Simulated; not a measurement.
# Mg2Se6Sb2, r2SCAN: a self-consistent calculation at fixed positions

Program: an electronic-structure code (development build), plane waves with its own PAW datasets. The cell is a known structure type with other elements put in, then strained and with its atoms displaced. It was generated, and needn't be a real material.

## Input

Lengths are in Å, energies in eV and positions fractional. Keys for the starting density, mixing and convergence are left out.

```yaml
crystal:
  lattice:
    - [6.587115, 0.245664, -0.266968]
    - [-3.080806, 5.733325, 0.22642]
    - [-0.422448, -3.791303, 6.924065]
  atoms:
    - { symbol: Mg, position: [0.168073, 0.34103, 0.502419] }
    - { symbol: Mg, position: [0.834666, 0.665216, 0.504763] }
    - { symbol: Se, position: [0.401538, 0.141695, 0.236506] }
    - { symbol: Se, position: [0.087202, 0.500985, 0.245999] }
    - { symbol: Se, position: [0.754582, 0.838517, 0.251742] }
    - { symbol: Se, position: [0.581104, 0.841377, 0.753885] }
    - { symbol: Se, position: [0.913634, 0.498423, 0.76167] }
    - { symbol: Se, position: [0.245291, 0.1693, 0.753459] }
    - { symbol: Sb, position: [0.460127, 0.900785, 0.344217] }
    - { symbol: Sb, position: [0.553387, 0.105952, 0.665983] }
kpoints:
  mp_grid: { grid: [3, 4, 3], shift: [0.5, 0.0, 0.0] }
magnetization:
  spin_polarized: false
scf:
  occupations: { method: fermi_dirac }
  lower_state_search: "off"
hamiltonian:
  pseudopotentials: { kind: paw }
  xc: r2scan
basis:
  ecutwfc: 500
```

## Result

- Free energy: -49720.8216 eV per cell, -4972.0822 eV per atom (its zero depends on the PAW datasets)
- Energy extrapolated to zero smearing: -49720.8216 eV per cell
- Valence electrons: 146
- k-points at the start of the run: 19
- Spin: not polarised

Electrons near each atom are the smooth valence density's integral over a sphere (radii in Å: Mg 1.40, Se 1.40, Sb 1.40). The spheres may overlap, only waves up to 11 Å⁻¹ are summed, and the values aren't ionic charges.

| Atom | Electrons |
|---|---|
| Mg 1 | 8.73 |
| Mg 2 | 8.70 |
| Se 3 | 15.32 |
| Se 4 | 15.10 |
| Se 5 | 15.21 |
| Se 6 | 15.38 |
| Se 7 | 15.14 |
| Se 8 | 15.14 |
| Sb 9 | 13.94 |
| Sb 10 | 13.97 |

Long-wave Fourier components of the smooth valence density, as its integral over the cell times exp(-iG·r), in electrons:

| h k l | d, Å | Re | Im |
|---|---|---|---|
| 0 0 1 | 6.966 | -28.8 | 0.83 |
| 1 0 0 | 5.607 | -13.9 | -0.46 |
| 0 1 -1 | 5.573 | -16.1 | 0.48 |
| 1 -1 0 | 5.476 | -16.2 | 1.30 |
| 1 0 -1 | 5.273 | 11.2 | -0.09 |
| 0 1 0 | 5.180 | 13.0 | 0.23 |
| 1 -1 1 | 4.729 | 9.40 | -1.98 |
| 1 -1 -1 | 3.978 | -3.92 | -1.72 |
| 0 1 -2 | 3.825 | -4.60 | 1.20 |
| 1 0 1 | 3.811 | -3.65 | -1.45 |
| 1 0 -2 | 3.506 | 11.8 | -0.71 |
| 0 0 2 | 3.483 | -64.5 | 0.37 |
| 1 1 -1 | 3.465 | -1.83 | -1.69 |
| 0 1 1 | 3.459 | 10.4 | -2.74 |

This state isn't known to be the ground state.
